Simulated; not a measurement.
# Pb2Ni2F12, PBE +U: a self-consistent calculation at fixed positions

Program: an electronic-structure code (development build), plane waves with its own PAW datasets. The cell matches entry 1527520 of the Crystallography Open Database, at 1.045 times its volume per atom.

## Input

Lengths are in Å, energies in eV and positions fractional. Keys for the starting density, mixing and convergence are left out.

```yaml
crystal:
  lattice:
    - [2.64387401, -1.52643381, 9.47261997]
    - [-2.64387401, 1.52644396, 4.73630998]
    - [2.64387401, 4.57932172, 0.0]
  atoms:
    - { symbol: Pb, position: [0.0, 0.5, 0.5] }
    - { symbol: Pb, position: [0.5, 0.5, 0.0] }
    - { symbol: Ni, position: [0.0, 0.0, 0.0], spin: 2.0 }
    - { symbol: Ni, position: [0.5, 0.0, 0.5], spin: -2.0 }
    - { symbol: F, position: [0.0705, 0.619, 0.1685] }
    - { symbol: F, position: [0.5705, 0.619, 0.6685] }
    - { symbol: F, position: [0.2605, 0.239, 0.6415] }
    - { symbol: F, position: [0.7605, 0.239, 0.1415] }
    - { symbol: F, position: [0.429, 0.902, 0.19] }
    - { symbol: F, position: [0.929, 0.902, 0.69] }
    - { symbol: F, position: [0.4295, 0.381, 0.3315] }
    - { symbol: F, position: [0.9295, 0.381, 0.8315] }
    - { symbol: F, position: [0.2395, 0.761, 0.8585] }
    - { symbol: F, position: [0.7395, 0.761, 0.3585] }
    - { symbol: F, position: [0.071, 0.098, 0.31] }
    - { symbol: F, position: [0.571, 0.098, 0.81] }
kpoints:
  mp_grid: { grid: [3, 4, 4], shift: [0.0, 0.0, 0.0] }
magnetization:
  spin_polarized: true
scf:
  occupations: { method: gaussian, width: 0.0125 }
hamiltonian:
  pseudopotentials: { kind: paw }
  xc: pbe
  hubbard:
    projectors: all-electron-ortho-atomic
    sites: [{ species: Ni, l: d, u_eff: 3.26 }]
basis:
  ecutwfc: 420
```

## Result

- Free energy: -45187.5326 eV per cell, -2824.2208 eV per atom (its zero depends on the PAW datasets)
- Energy extrapolated to zero smearing: -45187.5326 eV per cell
- Valence electrons: 148
- k-points at the start of the run: 26
- Spin: collinear
- Total spin moment of the cell: about 0.0 μB

Electrons near each atom are the smooth valence density's integral over a sphere (radii in Å: Pb 1.40, Ni 1.38, F 0.96). The spheres may overlap, only waves up to 11 Å⁻¹ are summed, and the values aren't ionic charges. The spin moments are the program's own, from other spheres that don't overlap.

| Atom | Electrons | Spin moment, μB |
|---|---|---|
| Pb 1 | 11.95 | 0.00 |
| Pb 2 | 11.95 | 0.00 |
| Ni 3 | 17.59 | 1.68 |
| Ni 4 | 17.59 | -1.68 |
| F 5 | 6.67 | 0.02 |
| F 6 | 6.67 | -0.02 |
| F 7 | 6.67 | -0.01 |
| F 8 | 6.67 | 0.01 |
| F 9 | 6.68 | -0.02 |
| F 10 | 6.68 | 0.02 |
| F 11 | 6.67 | -0.02 |
| F 12 | 6.67 | 0.02 |
| F 13 | 6.67 | 0.01 |
| F 14 | 6.67 | -0.01 |
| F 15 | 6.68 | 0.02 |
| F 16 | 6.68 | -0.02 |

Long-wave Fourier components of the smooth valence density, as its integral over the cell times exp(-iG·r), in electrons:

| h k l | d, Å | Re | Im |
|---|---|---|---|
| 2 1 0 | 4.736 | 15.6 | 0.00 |
| 0 1 0 | 4.359 | 14.8 | 0.00 |
| 1 0 1 | 4.359 | 14.8 | 0.00 |
| 1 0 -1 | 4.359 | 14.8 | 0.00 |
| 1 1 1 | 3.849 | 53.7 | 0.00 |
| 2 0 0 | 3.849 | 53.7 | 0.00 |
| 1 1 -1 | 3.849 | 53.7 | 0.00 |
| 3 1 1 | 2.807 | 34.4 | 0.00 |
| 2 2 0 | 2.807 | 34.4 | 0.00 |
| 3 1 -1 | 2.807 | 34.4 | 0.00 |
| 1 -1 1 | 2.644 | 8.74 | 0.00 |
| 1 -1 -1 | 2.644 | 8.74 | 0.00 |
| 0 0 2 | 2.644 | 8.74 | 0.00 |
| 3 2 1 | 2.415 | 10.0 | 0.00 |

This state isn't known to be the ground state.
